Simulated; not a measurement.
# BTe2, LDA: a self-consistent calculation at fixed positions

Program: an electronic-structure code (development build), plane waves with its own PAW datasets. The cell is a known structure type with other elements put in, then strained and with its atoms displaced. It was generated, and needn't be a real material.

## Input

Lengths are in Å, energies in eV and positions fractional. Keys for the starting density, mixing and convergence are left out.

```yaml
crystal:
  lattice:
    - [3.913697, -0.126267, -0.015681]
    - [-2.066199, 3.543161, -0.03697]
    - [-0.024584, -0.081119, 6.391262]
  atoms:
    - { symbol: B, position: [0.035978, 0.020655, 0.016463] }
    - { symbol: Te, position: [0.33448, 0.663252, 0.286497] }
    - { symbol: Te, position: [0.642936, 0.314096, 0.718813] }
kpoints:
  mp_grid: { grid: [5, 5, 3], shift: [0.0, 0.0, 0.5] }
magnetization:
  spin_polarized: false
scf:
  occupations: { method: fermi_dirac }
  lower_state_search: "off"
hamiltonian:
  pseudopotentials: { kind: paw }
  xc: lda
basis:
  ecutwfc: 420
```

## Result

- Free energy: -13799.9776 eV per cell, -4599.9925 eV per atom (its zero depends on the PAW datasets)
- Energy extrapolated to zero smearing: -13799.9315 eV per cell
- Valence electrons: 35
- k-points at the start of the run: 38
- Spin: not polarised

Electrons near each atom are the smooth valence density's integral over a sphere (radii in Å: B 1.15, Te 1.40). The spheres may overlap, only waves up to 11 Å⁻¹ are summed, and the values aren't ionic charges.

| Atom | Electrons |
|---|---|
| B 1 | 1.99 |
| Te 2 | 13.84 |
| Te 3 | 13.83 |

Long-wave Fourier components of the smooth valence density, as its integral over the cell times exp(-iG·r), in electrons:

| h k l | d, Å | Re | Im |
|---|---|---|---|
| 0 0 1 | 6.389 | -3.41 | -0.15 |
| 1 -1 0 | 3.503 | -8.48 | -0.14 |
| 0 1 0 | 3.474 | -8.04 | -0.87 |
| 1 0 0 | 3.317 | -10.1 | -1.13 |
| 0 0 2 | 3.195 | -16.6 | 0.32 |
| 0 1 -1 | 3.086 | -13.5 | -1.33 |
| 1 -1 1 | 3.078 | 19.5 | -0.56 |
| 1 -1 -1 | 3.065 | -13.2 | -0.23 |
| 0 1 1 | 3.019 | 19.2 | 0.71 |
| 1 0 -1 | 2.968 | 18.1 | 1.35 |
| 1 0 1 | 2.920 | -11.4 | -1.05 |
| 0 1 -2 | 2.382 | 12.2 | 1.26 |
| 1 -1 2 | 2.366 | 1.62 | -0.25 |
| 1 -1 -2 | 2.355 | 12.3 | 0.46 |

This state isn't known to be the ground state.
